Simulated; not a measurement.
# Bi2LuO4Br, PBE: a self-consistent calculation at fixed positions

Program: an electronic-structure code (development build), plane waves with its own PAW datasets. The cell is a crystal's, with a point defect. It was generated, and needn't be a real material.

## Input

Lengths are in Å, energies in eV and positions fractional. Keys for the starting density, mixing and convergence are left out.

```yaml
crystal:
  lattice:
    - [3.822021, -0.01343, -0.07358]
    - [-0.01343, 3.87695, -0.004148]
    - [-0.174715, -0.009849, 9.199314]
  atoms:
    - { symbol: Bi, position: [0.982524, 0.999005, 0.983553] }
    - { symbol: Bi, position: [0.480466, 0.514688, 0.733695] }
    - { symbol: Lu, position: [0.504585, 0.505068, 0.267317] }
    - { symbol: O, position: [0.498316, 0.974131, 0.861201] }
    - { symbol: O, position: [0.996534, 0.518278, 0.858456] }
    - { symbol: O, position: [0.516207, 0.985086, 0.13427] }
    - { symbol: O, position: [0.000552, 0.497348, 0.164361] }
    - { symbol: Br, position: [0.030176, 0.013751, 0.51165] }
kpoints:
  mp_grid: { grid: [5, 5, 2], shift: [0.5, 0.0, 0.5] }
magnetization:
  spin_polarized: false
scf:
  occupations: { method: fermi_dirac }
  lower_state_search: "off"
hamiltonian:
  pseudopotentials: { kind: paw }
  xc: pbe
basis:
  ecutwfc: 420
```

## Result

- Free energy: -44580.6464 eV per cell, -5572.5808 eV per atom (its zero depends on the PAW datasets)
- Energy extrapolated to zero smearing: -44580.6300 eV per cell
- Valence electrons: 86
- k-points at the start of the run: 25
- Spin: not polarised

Electrons near each atom are the smooth valence density's integral over a sphere (radii in Å: Bi 1.40, Lu 1.40, O 0.95, Br 1.40). The spheres may overlap, only waves up to 11 Å⁻¹ are summed, and the values aren't ionic charges.

| Atom | Electrons |
|---|---|
| Bi 1 | 12.89 |
| Bi 2 | 12.80 |
| Lu 3 | 23.03 |
| O 4 | 5.76 |
| O 5 | 5.74 |
| O 6 | 5.67 |
| O 7 | 5.71 |
| Br 8 | 6.08 |

Long-wave Fourier components of the smooth valence density, as its integral over the cell times exp(-iG·r), in electrons:

| h k l | d, Å | Re | Im |
|---|---|---|---|
| 0 0 1 | 9.194 | 17.8 | -8.51 |
| 0 0 2 | 4.597 | -20.7 | 3.90 |
| 0 1 0 | 3.877 | -15.2 | 2.99 |
| 1 0 0 | 3.820 | -15.1 | 0.18 |
| 1 0 -1 | 3.576 | 5.71 | -8.10 |
| 0 1 -1 | 3.575 | 10.3 | -9.93 |
| 0 1 1 | 3.569 | 8.27 | 12.7 |
| 1 0 1 | 3.481 | 9.43 | 12.2 |
| 0 0 3 | 3.065 | -3.72 | 13.7 |
| 1 0 -2 | 2.995 | 33.2 | 1.01 |
| 0 1 -2 | 2.967 | 37.4 | -0.36 |
| 0 1 2 | 2.960 | 35.5 | -2.98 |
| 1 0 2 | 2.884 | 31.8 | 0.25 |
| 1 -1 0 | 2.731 | 15.7 | 3.01 |

This state isn't known to be the ground state.
